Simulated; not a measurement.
# Ba2B6YSb, PBE with spin-orbit coupling: a self-consistent calculation at fixed positions

Program: an electronic-structure code (development build), plane waves with its own PAW datasets. The cell is a known structure type with other elements put in, at an estimated volume. It was generated, and needn't be a real material.

## Input

Lengths are in Å, energies in eV and positions fractional. Keys for the starting density, mixing and convergence are left out.

```yaml
crystal:
  lattice:
    - [0.0, 4.174158, 4.174158]
    - [4.174158, 0.0, 4.174158]
    - [4.174158, 4.174158, 0.0]
  atoms:
    - { symbol: Ba, position: [0.25, 0.25, 0.25] }
    - { symbol: Ba, position: [0.75, 0.75, 0.75] }
    - { symbol: B, position: [0.765, 0.235, 0.235] }
    - { symbol: B, position: [0.235, 0.765, 0.235] }
    - { symbol: B, position: [0.235, 0.765, 0.765] }
    - { symbol: B, position: [0.765, 0.235, 0.765] }
    - { symbol: B, position: [0.235, 0.235, 0.765] }
    - { symbol: B, position: [0.765, 0.765, 0.235] }
    - { symbol: "Y", position: [0.5, 0.5, 0.5] }
    - { symbol: Sb, position: [0.0, 0.0, 0.0] }
kpoints:
  mp_grid: { grid: [4, 4, 4], shift: [0.0, 0.0, 0.0] }
magnetization:
  noncollinear: true
  spin_orbit: true
scf:
  occupations: { method: fermi_dirac }
hamiltonian:
  pseudopotentials: { kind: paw_fr }
  xc: pbe
basis:
  ecutwfc: 420
```

## Result

- Free energy: -23160.2161 eV per cell, -2316.0216 eV per atom (its zero depends on the PAW datasets)
- Energy extrapolated to zero smearing: -23160.1604 eV per cell
- Valence electrons: 64
- k-points at the start of the run: 8
- Spin: spinor wavefunctions, with every site's spin moment under 0.01 μB

Electrons near each atom are the smooth valence density's integral over a sphere (radii in Å: Ba 1.40, B 1.15, Y 1.40, Sb 1.40). The spheres may overlap, only waves up to 11 Å⁻¹ are summed, and the values aren't ionic charges.

| Atom | Electrons |
|---|---|
| Ba 1 | 7.58 |
| Ba 2 | 7.58 |
| B 3 | 2.84 |
| B 4 | 2.84 |
| B 5 | 2.84 |
| B 6 | 2.84 |
| B 7 | 2.84 |
| B 8 | 2.84 |
| Y 9 | 9.87 |
| Sb 10 | 14.70 |

Long-wave Fourier components of the smooth valence density, as its integral over the cell times exp(-iG·r), in electrons:

| h k l | d, Å | Re | Im |
|---|---|---|---|
| 0 0 1 | 4.820 | 4.88 | 0.00 |
| 0 1 0 | 4.820 | 4.88 | 0.00 |
| 1 0 0 | 4.820 | 4.88 | 0.00 |
| 1 1 1 | 4.820 | 4.88 | 0.00 |
| 0 1 1 | 4.174 | 11.3 | 0.00 |
| 1 0 1 | 4.174 | 11.3 | 0.00 |
| 1 1 0 | 4.174 | 11.3 | 0.00 |
| 0 1 -1 | 2.952 | 18.0 | 0.00 |
| 1 0 -1 | 2.952 | 18.0 | 0.00 |
| 1 1 2 | 2.952 | 18.0 | 0.00 |
| 1 -1 0 | 2.952 | 18.0 | 0.00 |
| 1 2 1 | 2.952 | 18.0 | 0.00 |
| 2 1 1 | 2.952 | 18.0 | 0.00 |
| 0 1 2 | 2.517 | 3.19 | 0.00 |

This state isn't known to be the ground state.
